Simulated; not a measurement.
# H6Cs2Be2, PBE: a self-consistent calculation at fixed positions

Program: an electronic-structure code (development build), plane waves with its own PAW datasets. The cell is strained, with displaced atoms. It was generated, and needn't be a real material.

## Input

Lengths are in Å, energies in eV and positions fractional. Keys for the starting density, mixing and convergence are left out.

```yaml
crystal:
  lattice:
    - [5.089325, -0.006655, 0.007055]
    - [-0.007751, 5.960396, -0.001759]
    - [-2.406433, 0.00095, 7.471862]
  atoms:
    - { symbol: H, position: [0.886555, 0.252347, 0.635364] }
    - { symbol: H, position: [0.088455, 0.746203, 0.349562] }
    - { symbol: Cs, position: [0.184995, 0.75707, 0.770369] }
    - { symbol: Cs, position: [0.826664, 0.248476, 0.236077] }
    - { symbol: H, position: [0.703164, 0.437531, 0.833254] }
    - { symbol: H, position: [0.312254, 0.946706, 0.175938] }
    - { symbol: H, position: [0.290418, 0.55335, 0.177862] }
    - { symbol: H, position: [0.690033, 0.045221, 0.820511] }
    - { symbol: Be, position: [0.763552, 0.231272, 0.772084] }
    - { symbol: Be, position: [0.25447, 0.747004, 0.240008] }
kpoints:
  mp_grid: { grid: [4, 3, 3], shift: [0.0, 0.0, 0.0] }
magnetization:
  spin_polarized: false
scf:
  occupations: { method: fermi_dirac, width: 0.0404 }
  lower_state_search: "off"
hamiltonian:
  pseudopotentials: { kind: paw }
  xc: pbe
basis:
  ecutwfc: 420
```

## Result

- Free energy: -11623.1578 eV per cell, -1162.3158 eV per atom (its zero depends on the PAW datasets)
- Energy extrapolated to zero smearing: -11623.1578 eV per cell
- Valence electrons: 28
- k-points at the start of the run: 19
- Spin: not polarised

Electrons near each atom are the smooth valence density's integral over a sphere (radii in Å: H 0.66, Cs 1.40, Be 1.31). The spheres may overlap, only waves up to 11 Å⁻¹ are summed, and the values aren't ionic charges.

| Atom | Electrons |
|---|---|
| H 1 | 0.70 |
| H 2 | 0.71 |
| Cs 3 | 6.68 |
| Cs 4 | 6.68 |
| H 5 | 0.70 |
| H 6 | 0.72 |
| H 7 | 0.74 |
| H 8 | 0.76 |
| Be 9 | 2.43 |
| Be 10 | 2.46 |

Long-wave Fourier components of the smooth valence density, as its integral over the cell times exp(-iG·r), in electrons:

| h k l | d, Å | Re | Im |
|---|---|---|---|
| 0 0 1 | 7.475 | 2.50 | -0.14 |
| 0 1 0 | 5.960 | 0.47 | -0.01 |
| 1 0 0 | 4.846 | 5.29 | -0.04 |
| 1 0 -1 | 4.788 | -4.52 | 0.19 |
| 0 1 -1 | 4.662 | 5.90 | -0.20 |
| 0 1 1 | 4.659 | -5.88 | 0.63 |
| 1 -1 0 | 3.765 | -12.0 | 0.30 |
| 1 1 0 | 3.755 | 11.8 | -0.21 |
| 0 0 2 | 3.738 | -12.8 | 0.43 |
| 1 -1 -1 | 3.737 | -3.86 | -0.02 |
| 1 1 -1 | 3.729 | 3.46 | -0.26 |
| 1 0 1 | 3.596 | 0.51 | -0.49 |
| 1 0 -2 | 3.526 | -2.58 | 0.11 |
| 0 1 -2 | 3.167 | 1.51 | -0.14 |

This state isn't known to be the ground state.
